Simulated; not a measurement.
# TeI2Bi2, r2SCAN: a self-consistent calculation at fixed positions

Program: an electronic-structure code (development build), plane waves with its own PAW datasets. The cell is a crystal's, with a point defect. It was generated, and needn't be a real material.

## Input

Lengths are in Å, energies in eV and positions fractional. Keys for the starting density, mixing and convergence are left out.

```yaml
crystal:
  lattice:
    - [6.717054, 3.875263, -0.000254]
    - [-2.239412, 3.875946, -0.000898]
    - [0.000506, -0.001338, 7.039383]
  atoms:
    - { symbol: Te, position: [0.84042, 0.544065, 0.402004] }
    - { symbol: I, position: [0.142372, 0.495855, 0.743449] }
    - { symbol: I, position: [0.669234, 0.01167, 0.791414] }
    - { symbol: Bi, position: [0.970174, 0.023046, 0.009285] }
    - { symbol: Bi, position: [0.519115, 0.46355, 0.051296] }
kpoints:
  mp_grid: { grid: [3, 4, 3], shift: [0.5, 0.0, 0.5] }
magnetization:
  spin_polarized: false
scf:
  occupations: { method: fermi_dirac }
hamiltonian:
  pseudopotentials: { kind: paw }
  xc: r2scan
basis:
  ecutwfc: 500
```

## Result

- Free energy: -46870.8509 eV per cell, -9374.1702 eV per atom (its zero depends on the PAW datasets)
- Energy extrapolated to zero smearing: -46870.7946 eV per cell
- Valence electrons: 80
- k-points at the start of the run: 19
- Spin: not polarised

Electrons near each atom are the smooth valence density's integral over a sphere (radii in Å: Te 1.40, I 1.40, Bi 1.40). The spheres may overlap, only waves up to 11 Å⁻¹ are summed, and the values aren't ionic charges.

| Atom | Electrons |
|---|---|
| Te 1 | 13.90 |
| I 2 | 15.03 |
| I 3 | 15.08 |
| Bi 4 | 12.60 |
| Bi 5 | 12.65 |

Long-wave Fourier components of the smooth valence density, as its integral over the cell times exp(-iG·r), in electrons:

| h k l | d, Å | Re | Im |
|---|---|---|---|
| 1 0 0 | 7.755 | 9.83 | 17.8 |
| 0 0 1 | 7.039 | 16.8 | 16.6 |
| 1 0 -1 | 5.212 | -13.6 | -3.11 |
| 1 0 1 | 5.212 | -1.36 | -0.82 |
| 0 1 0 | 4.476 | -11.8 | -2.01 |
| 1 -1 0 | 3.878 | 1.24 | 8.78 |
| 2 0 0 | 3.877 | 4.86 | -10.6 |
| 1 1 0 | 3.876 | -1.90 | 14.2 |
| 0 1 -1 | 3.778 | 10.7 | -14.2 |
| 0 1 1 | 3.777 | 14.9 | 1.99 |
| 0 0 2 | 3.520 | -1.42 | 8.38 |
| 1 -1 1 | 3.397 | -7.10 | -3.92 |
| 2 0 -1 | 3.396 | -6.50 | 0.42 |
| 2 0 1 | 3.396 | 43.5 | -17.2 |

This state isn't known to be the ground state.
